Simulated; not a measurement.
# Rh2C2Cl2, PBE0: a self-consistent calculation at fixed positions

Program: an electronic-structure code (development build), plane waves with its own PAW datasets. The cell is a known structure type with other elements put in, at an estimated volume. It was generated, and needn't be a real material.

## Input

Lengths are in Å, energies in eV and positions fractional. Keys for the starting density, mixing and convergence are left out.

```yaml
crystal:
  lattice:
    - [3.684581, 0.0, 0.0]
    - [0.0, 3.684581, 0.0]
    - [0.0, 0.0, 6.194026]
  atoms:
    - { symbol: Rh, position: [0.0, 0.5, 0.18], spin: 1.0 }
    - { symbol: Rh, position: [0.5, 0.0, 0.82], spin: 1.0 }
    - { symbol: C, position: [0.0, 0.0, 0.0] }
    - { symbol: C, position: [0.5, 0.5, 0.0] }
    - { symbol: Cl, position: [0.0, 0.5, 0.64] }
    - { symbol: Cl, position: [0.5, 0.0, 0.36] }
kpoints:
  mp_grid: { grid: [3, 3, 2], shift: [0, 0, 0] }
magnetization:
  spin_polarized: true
scf:
  occupations: { method: gaussian, width: 0.2318 }
hamiltonian:
  pseudopotentials: { kind: paw }
  xc: pbe0
basis:
  ecutwfc: 420
```

## Result

The hybrid ran on the mesh above. Its free energy and density were then corrected to a 5×5×3 mesh, by adding the change that a PBE run showed between the two meshes.

- Free energy: -15464.8054 eV per cell, -2577.4676 eV per atom (its zero depends on the PAW datasets)
- Valence electrons: 56
- k-points at the start of the run: 6
- Spin: collinear
- Total spin moment of the cell: about 0.1 μB

Electrons near each atom are the smooth valence density's integral over a sphere (radii in Å: Rh 1.40, C 1.06, Cl 1.28). The spheres may overlap, only waves up to 11 Å⁻¹ are summed, and the values aren't ionic charges. The spin moments are the program's own, from other spheres that don't overlap.

| Atom | Electrons | Spin moment, μB |
|---|---|---|
| Rh 1 | 16.25 | 0.05 |
| Rh 2 | 16.25 | 0.05 |
| C 3 | 3.48 | -0.01 |
| C 4 | 3.48 | -0.01 |
| Cl 5 | 6.22 | 0.00 |
| Cl 6 | 6.22 | 0.00 |

Long-wave Fourier components of the smooth valence density, as its integral over the cell times exp(-iG·r), in electrons:

| h k l | d, Å | Re | Im |
|---|---|---|---|
| 0 0 1 | 6.194 | 12.2 | 0.00 |
| 0 1 1 | 3.167 | 0.00 | 14.1 |
| 0 1 -1 | 3.167 | 0.00 | -14.1 |
| 1 0 1 | 3.167 | 0.00 | -14.1 |
| 1 0 -1 | 3.167 | 0.00 | 14.1 |
| 0 0 2 | 3.097 | -10.3 | 0.00 |
| 1 1 0 | 2.605 | -20.6 | 0.00 |
| 1 -1 0 | 2.605 | -20.6 | 0.00 |
| 1 1 1 | 2.402 | -1.17 | 0.00 |
| 1 1 -1 | 2.402 | -1.17 | 0.00 |
| 1 -1 1 | 2.402 | -1.17 | 0.00 |
| 1 -1 -1 | 2.402 | -1.17 | 0.00 |
| 0 1 2 | 2.371 | 0.00 | 17.6 |
| 0 1 -2 | 2.371 | 0.00 | -17.6 |

This state isn't known to be the ground state.
